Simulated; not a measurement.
# BiKF6Rb2, a composed functional: a self-consistent calculation at fixed positions

Program: an electronic-structure code (development build), plane waves with its own PAW datasets. The cell is a known structure type with other elements put in, at an estimated volume. It was generated, and needn't be a real material.

## Input

Lengths are in Å, energies in eV and positions fractional. Keys for the starting density, mixing and convergence are left out.

```yaml
crystal:
  lattice:
    - [0.0, 4.722668, 4.722668]
    - [4.722668, 0.0, 4.722668]
    - [4.722668, 4.722668, 0.0]
  atoms:
    - { symbol: Bi, position: [0.0, 0.0, 0.0] }
    - { symbol: K, position: [0.5, 0.5, 0.5] }
    - { symbol: F, position: [0.765, 0.235, 0.235] }
    - { symbol: F, position: [0.235, 0.765, 0.235] }
    - { symbol: F, position: [0.235, 0.765, 0.765] }
    - { symbol: F, position: [0.765, 0.235, 0.765] }
    - { symbol: F, position: [0.235, 0.235, 0.765] }
    - { symbol: F, position: [0.765, 0.765, 0.235] }
    - { symbol: Rb, position: [0.25, 0.25, 0.25] }
    - { symbol: Rb, position: [0.75, 0.75, 0.75] }
kpoints:
  mp_grid: { grid: [4, 4, 4], shift: [0.0, 0.0, 0.0] }
magnetization:
  spin_polarized: false
scf:
  occupations: { method: fermi_dirac }
  lower_state_search: "off"
hamiltonian:
  pseudopotentials: { kind: paw }
  xc:
    exchange: { pbe: { weight: 1.0, kappa: 1.043, mu: 0.1447 } }
    correlation: { pbe: { weight: 1.0, beta: 0.036 } }
basis:
  ecutwfc: 420
```

## Result

- Free energy: -25124.5393 eV per cell, -2512.4539 eV per atom (its zero depends on the PAW datasets)
- Energy extrapolated to zero smearing: -25124.5393 eV per cell
- Valence electrons: 84
- k-points at the start of the run: 8
- Spin: not polarised

Electrons near each atom are the smooth valence density's integral over a sphere (radii in Å: Bi 1.40, K 1.40, F 0.96, Rb 1.40). The spheres may overlap, only waves up to 11 Å⁻¹ are summed, and the values aren't ionic charges.

| Atom | Electrons |
|---|---|
| Bi 1 | 12.75 |
| K 2 | 7.94 |
| F 3 | 6.69 |
| F 4 | 6.69 |
| F 5 | 6.69 |
| F 6 | 6.69 |
| F 7 | 6.69 |
| F 8 | 6.69 |
| Rb 9 | 7.43 |
| Rb 10 | 7.43 |

Long-wave Fourier components of the smooth valence density, as its integral over the cell times exp(-iG·r), in electrons:

| h k l | d, Å | Re | Im |
|---|---|---|---|
| 0 0 1 | 5.453 | 8.20 | 0.00 |
| 0 1 0 | 5.453 | 8.20 | 0.00 |
| 1 0 0 | 5.453 | 8.20 | 0.00 |
| 1 1 1 | 5.453 | 8.20 | 0.00 |
| 0 1 1 | 4.723 | 18.6 | 0.00 |
| 1 0 1 | 4.723 | 18.6 | 0.00 |
| 1 1 0 | 4.723 | 18.6 | 0.00 |
| 0 1 -1 | 3.339 | 12.4 | 0.00 |
| 1 0 -1 | 3.339 | 12.4 | 0.00 |
| 1 1 2 | 3.339 | 12.4 | 0.00 |
| 1 2 1 | 3.339 | 12.4 | 0.00 |
| 1 -1 0 | 3.339 | 12.4 | 0.00 |
| 2 1 1 | 3.339 | 12.4 | 0.00 |
| 0 1 2 | 2.848 | 1.63 | 0.00 |

This state isn't known to be the ground state.
